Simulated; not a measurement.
# Pd8Yb4Si8, revPBE: a self-consistent calculation at fixed positions

Program: an electronic-structure code (development build), plane waves with its own PAW datasets. The cell is strained, with displaced atoms. It was generated, and needn't be a real material.

## Input

Lengths are in Å, energies in eV and positions fractional. Keys for the starting density, mixing and convergence are left out.

```yaml
crystal:
  lattice:
    - [-2.101375, 2.11007, 5.032733]
    - [6.243616, 2.099238, 5.012114]
    - [2.090543, 6.267138, -5.01105]
  atoms:
    - { symbol: Pd, position: [0.013528, 0.131166, 0.624626] }
    - { symbol: Pd, position: [0.487108, 0.627432, 0.625284] }
    - { symbol: Pd, position: [0.508424, 0.112852, 0.121104] }
    - { symbol: Pd, position: [0.995116, 0.628908, 0.118879] }
    - { symbol: Pd, position: [0.019758, 0.367874, 0.863176] }
    - { symbol: Pd, position: [0.488513, 0.887201, 0.864041] }
    - { symbol: Pd, position: [0.521514, 0.363155, 0.392154] }
    - { symbol: Pd, position: [0.001324, 0.873316, 0.380242] }
    - { symbol: Yb, position: [0.992856, 0.99099, 0.017202] }
    - { symbol: Yb, position: [0.49992, 0.498331, 0.989238] }
    - { symbol: Yb, position: [0.496626, 0.993523, 0.484755] }
    - { symbol: Yb, position: [0.99176, 0.487023, 0.484587] }
    - { symbol: Si, position: [0.850174, 0.199756, 0.336185] }
    - { symbol: Si, position: [0.365059, 0.705251, 0.316132] }
    - { symbol: Si, position: [0.400176, 0.188249, 0.816351] }
    - { symbol: Si, position: [0.856075, 0.684979, 0.78423] }
    - { symbol: Si, position: [0.113113, 0.312324, 0.180253] }
    - { symbol: Si, position: [0.595596, 0.808649, 0.183285] }
    - { symbol: Si, position: [0.653265, 0.294998, 0.726768] }
    - { symbol: Si, position: [0.1229, 0.823072, 0.702291] }
kpoints:
  mp_grid: { grid: [4, 3, 3], shift: [0.0, 0.0, 0.5] }
magnetization:
  spin_polarized: false
scf:
  occupations: { method: fermi_dirac }
  lower_state_search: "off"
hamiltonian:
  pseudopotentials: { kind: paw }
  xc: revpbe
basis:
  ecutwfc: 420
```

## Result

- Free energy: -116160.4359 eV per cell, -5808.0218 eV per atom (its zero depends on the PAW datasets)
- Energy extrapolated to zero smearing: -116160.0804 eV per cell
- Valence electrons: 272
- k-points at the start of the run: 19
- Spin: not polarised

Electrons near each atom are the smooth valence density's integral over a sphere (radii in Å: Pd 1.40, Yb 1.40, Si 1.40). The spheres may overlap, only waves up to 11 Å⁻¹ are summed, and the values aren't ionic charges.

| Atom | Electrons |
|---|---|
| Pd 1 | 17.66 |
| Pd 2 | 17.55 |
| Pd 3 | 17.54 |
| Pd 4 | 17.42 |
| Pd 5 | 17.59 |
| Pd 6 | 17.58 |
| Pd 7 | 17.56 |
| Pd 8 | 17.51 |
| Yb 9 | 22.02 |
| Yb 10 | 21.98 |
| Yb 11 | 21.99 |
| Yb 12 | 21.99 |
| Si 13 | 4.00 |
| Si 14 | 3.68 |
| Si 15 | 3.87 |
| Si 16 | 3.58 |
| Si 17 | 3.40 |
| Si 18 | 3.58 |
| Si 19 | 3.66 |
| Si 20 | 3.64 |

Long-wave Fourier components of the smooth valence density, as its integral over the cell times exp(-iG·r), in electrons:

| h k l | d, Å | Re | Im |
|---|---|---|---|
| 0 0 1 | 7.718 | -2.29 | -0.27 |
| 0 1 0 | 7.693 | 3.62 | -1.28 |
| 0 1 1 | 5.904 | 3.93 | -2.01 |
| 1 1 0 | 5.244 | -0.64 | -3.12 |
| 1 0 -1 | 5.235 | -5.59 | 3.27 |
| 1 0 0 | 5.116 | -0.49 | -0.01 |
| 0 1 -1 | 5.084 | -1.16 | 7.04 |
| 1 1 -1 | 5.022 | -39.2 | 6.79 |
| 1 1 1 | 3.873 | 61.2 | 8.80 |
| 1 -1 -1 | 3.860 | 66.1 | -5.24 |
| 0 0 2 | 3.859 | 64.1 | 5.90 |
| 0 2 0 | 3.846 | 61.4 | 7.21 |
| 1 2 0 | 3.826 | -4.16 | 4.73 |
| 1 0 -2 | 3.825 | -0.92 | 8.66 |

This state isn't known to be the ground state.
